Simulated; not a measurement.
# Ni2Bi4, HSE06: a self-consistent calculation at fixed positions

Program: an electronic-structure code (development build), plane waves with its own PAW datasets. The cell is strained, with displaced atoms. It was generated, and needn't be a real material.

## Input

Lengths are in Å, energies in eV and positions fractional. Keys for the starting density, mixing and convergence are left out.

```yaml
crystal:
  lattice:
    - [0.005103, 4.056417, -0.024702]
    - [6.443004, -2.020122, -0.096506]
    - [1.149653, 0.034406, -5.474312]
  atoms:
    - { symbol: Ni, position: [0.265687, 0.459638, 0.652059] }
    - { symbol: Ni, position: [0.751975, 0.55713, 0.316904] }
    - { symbol: Bi, position: [0.443246, 0.844027, 0.312214] }
    - { symbol: Bi, position: [0.549904, 0.17099, 0.668428] }
    - { symbol: Bi, position: [0.1939, 0.325115, 0.160219] }
    - { symbol: Bi, position: [0.840329, 0.672134, 0.789291] }
kpoints:
  mp_grid: { grid: [3, 2, 2], shift: [0, 0, 0] }
magnetization:
  spin_polarized: false
scf:
  occupations: { method: fermi_dirac }
hamiltonian:
  pseudopotentials: { kind: paw }
  xc: hse06
basis:
  ecutwfc: 420
```

## Result

The hybrid ran on the mesh above. Its free energy and density were then corrected to a 5×3×4 mesh, by adding the change that a PBE run showed between the two meshes.

- Free energy: -61276.5104 eV per cell, -10212.7517 eV per atom (its zero depends on the PAW datasets)
- Valence electrons: 96
- k-points at the start of the run: 8
- Spin: not polarised

Electrons near each atom are the smooth valence density's integral over a sphere (radii in Å: Ni 1.38, Bi 1.40). The spheres may overlap, only waves up to 11 Å⁻¹ are summed, and the values aren't ionic charges.

| Atom | Electrons |
|---|---|
| Ni 1 | 17.83 |
| Ni 2 | 17.72 |
| Bi 3 | 12.82 |
| Bi 4 | 12.82 |
| Bi 5 | 12.80 |
| Bi 6 | 12.84 |

Long-wave Fourier components of the smooth valence density, as its integral over the cell times exp(-iG·r), in electrons:

| h k l | d, Å | Re | Im |
|---|---|---|---|
| 0 1 0 | 6.286 | -30.6 | 0.98 |
| 0 0 1 | 5.454 | -17.3 | -0.73 |
| 0 1 1 | 4.664 | 13.6 | -2.48 |
| 1 -1 0 | 3.860 | 6.81 | -2.41 |
| 1 0 0 | 3.860 | -11.2 | -1.26 |
| 0 1 -1 | 3.730 | -0.83 | -0.67 |
| 1 0 1 | 3.276 | 16.3 | 0.67 |
| 1 -1 -1 | 3.239 | 5.91 | 0.48 |
| 0 2 0 | 3.143 | 5.69 | -1.85 |
| 1 -1 1 | 3.070 | 3.06 | -0.01 |
| 1 0 -1 | 3.039 | 3.61 | -1.08 |
| 0 2 1 | 3.030 | -0.73 | 1.13 |
| 1 -2 0 | 2.915 | -29.2 | 1.30 |
| 1 1 0 | 2.914 | -25.2 | 2.35 |

This state isn't known to be the ground state.
